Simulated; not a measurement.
# CaCuO2, a composed functional: a self-consistent calculation at fixed positions

Program: an electronic-structure code (development build), plane waves with its own PAW datasets. The cell is strained, with displaced atoms. It was generated, and needn't be a real material.

## Input

Lengths are in Å, energies in eV and positions fractional. Keys for the starting density, mixing and convergence are left out.

```yaml
crystal:
  lattice:
    - [3.930575, 0.135607, -0.011424]
    - [0.135607, 3.820813, 0.091118]
    - [-0.009413, 0.075078, 3.09766]
  atoms:
    - { symbol: Ca, position: [0.503759, 0.500017, 0.512299] }
    - { symbol: Cu, position: [0.007653, 0.974231, 0.032139] }
    - { symbol: O, position: [0.997534, 0.485399, 0.007454] }
    - { symbol: O, position: [0.503314, 0.995099, 0.998757] }
kpoints:
  mp_grid: { grid: [5, 5, 6], shift: [0.0, 0.5, 0.0] }
magnetization:
  spin_polarized: false
scf:
  occupations: { method: fermi_dirac }
  lower_state_search: "off"
hamiltonian:
  pseudopotentials: { kind: paw }
  xc: { exchange: { pbe: 0.2, rpbe: 0.8 }, correlation: lyp }
basis:
  ecutwfc: 420
```

## Result

- Free energy: -9592.3110 eV per cell, -2398.0778 eV per atom (its zero depends on the PAW datasets)
- Energy extrapolated to zero smearing: -9592.3001 eV per cell
- Valence electrons: 41
- k-points at the start of the run: 76
- Spin: not polarised

Electrons near each atom are the smooth valence density's integral over a sphere (radii in Å: Ca 1.40, Cu 1.40, O 0.95). The spheres may overlap, only waves up to 11 Å⁻¹ are summed, and the values aren't ionic charges.

| Atom | Electrons |
|---|---|
| Ca 1 | 8.63 |
| Cu 2 | 19.19 |
| O 3 | 5.72 |
| O 4 | 5.70 |

Long-wave Fourier components of the smooth valence density, as its integral over the cell times exp(-iG·r), in electrons:

| h k l | d, Å | Re | Im |
|---|---|---|---|
| 1 0 0 | 3.923 | 9.06 | -0.42 |
| 0 1 0 | 3.811 | 8.86 | 2.24 |
| 0 0 1 | 3.095 | 17.8 | -2.67 |
| 1 1 0 | 2.835 | 10.7 | 0.96 |
| 1 -1 0 | 2.642 | 10.1 | -2.44 |
| 0 1 1 | 2.461 | 17.7 | -0.91 |
| 1 0 -1 | 2.440 | 17.5 | 2.60 |
| 1 0 1 | 2.420 | 17.1 | -3.74 |
| 0 1 -1 | 2.347 | 16.3 | 4.44 |
| 1 1 1 | 2.122 | 1.41 | -0.92 |
| 1 1 -1 | 2.060 | 1.07 | 2.94 |
| 1 -1 -1 | 2.050 | 1.62 | -0.02 |
| 1 -1 1 | 1.972 | 0.92 | -3.67 |
| 2 0 0 | 1.962 | 20.6 | -1.29 |

This state isn't known to be the ground state.
